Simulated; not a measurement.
# P2Sr3O7, r2SCAN: a self-consistent calculation at fixed positions

Program: an electronic-structure code (development build), plane waves with its own PAW datasets. The cell is a crystal's, with a point defect. It was generated, and needn't be a real material.

## Input

Lengths are in Å, energies in eV and positions fractional. Keys for the starting density, mixing and convergence are left out.

```yaml
crystal:
  lattice:
    - [5.446719, -0.020579, 0.000503]
    - [-2.741181, 4.71436, 0.007301]
    - [-2.728684, 1.588984, 6.619396]
  atoms:
    - { symbol: P, position: [0.408772, 0.591385, 0.222367] }
    - { symbol: P, position: [0.578892, 0.404654, 0.773721] }
    - { symbol: Sr, position: [0.008187, 0.019354, 0.006481] }
    - { symbol: Sr, position: [0.198313, 0.79943, 0.621876] }
    - { symbol: Sr, position: [0.769262, 0.183125, 0.387208] }
    - { symbol: O, position: [0.334367, 0.665983, 0.988674] }
    - { symbol: O, position: [0.674514, 0.328483, 0.013063] }
    - { symbol: O, position: [0.271946, 0.247707, 0.290266] }
    - { symbol: O, position: [0.742469, 0.737068, 0.298947] }
    - { symbol: O, position: [0.722441, 0.271095, 0.699616] }
    - { symbol: O, position: [0.227249, 0.25325, 0.693575] }
    - { symbol: O, position: [0.69612, 0.715632, 0.699359] }
kpoints:
  mp_grid: { grid: [4, 4, 3], shift: [0.0, 0.0, 0.5] }
magnetization:
  spin_polarized: false
scf:
  occupations: { method: fermi_dirac }
  lower_state_search: "off"
hamiltonian:
  pseudopotentials: { kind: paw }
  xc: r2scan
total_charge: -1
basis:
  ecutwfc: 500
```

## Result

- Free energy: -16167.9421 eV per cell, -1347.3285 eV per atom (its zero depends on the PAW datasets)
- Energy extrapolated to zero smearing: -16167.8736 eV per cell
- Valence electrons: 83
- k-points at the start of the run: 26
- Spin: not polarised

Electrons near each atom are the smooth valence density's integral over a sphere (radii in Å: P 1.39, Sr 1.40, O 0.95). The spheres may overlap, only waves up to 11 Å⁻¹ are summed, and the values aren't ionic charges.

| Atom | Electrons |
|---|---|
| P 1 | 8.35 |
| P 2 | 9.50 |
| Sr 3 | 8.07 |
| Sr 4 | 8.15 |
| Sr 5 | 8.15 |
| O 6 | 5.92 |
| O 7 | 5.87 |
| O 8 | 5.92 |
| O 9 | 5.95 |
| O 10 | 5.88 |
| O 11 | 5.87 |
| O 12 | 6.07 |

Long-wave Fourier components of the smooth valence density, as its integral over the cell times exp(-iG·r), in electrons:

| h k l | d, Å | Re | Im |
|---|---|---|---|
| 0 0 1 | 6.617 | -0.03 | 4.95 |
| 1 -1 -1 | 4.602 | -3.93 | 6.34 |
| 0 1 0 | 4.574 | -1.03 | -5.94 |
| 1 0 0 | 4.574 | -3.52 | 4.71 |
| 1 -1 0 | 4.267 | 8.09 | -0.58 |
| 0 1 1 | 4.256 | -2.94 | -1.22 |
| 1 0 -1 | 4.244 | -2.01 | -2.08 |
| 1 -1 -2 | 3.426 | -8.53 | 0.39 |
| 1 0 1 | 3.415 | 0.09 | -2.28 |
| 0 1 -1 | 3.409 | -1.70 | 2.49 |
| 0 0 2 | 3.309 | -7.55 | -4.16 |
| 0 1 2 | 3.039 | 9.19 | 3.50 |
| 1 -1 1 | 3.039 | 6.93 | -3.23 |
| 1 0 -2 | 3.030 | 11.5 | -1.97 |

This state isn't known to be the ground state.
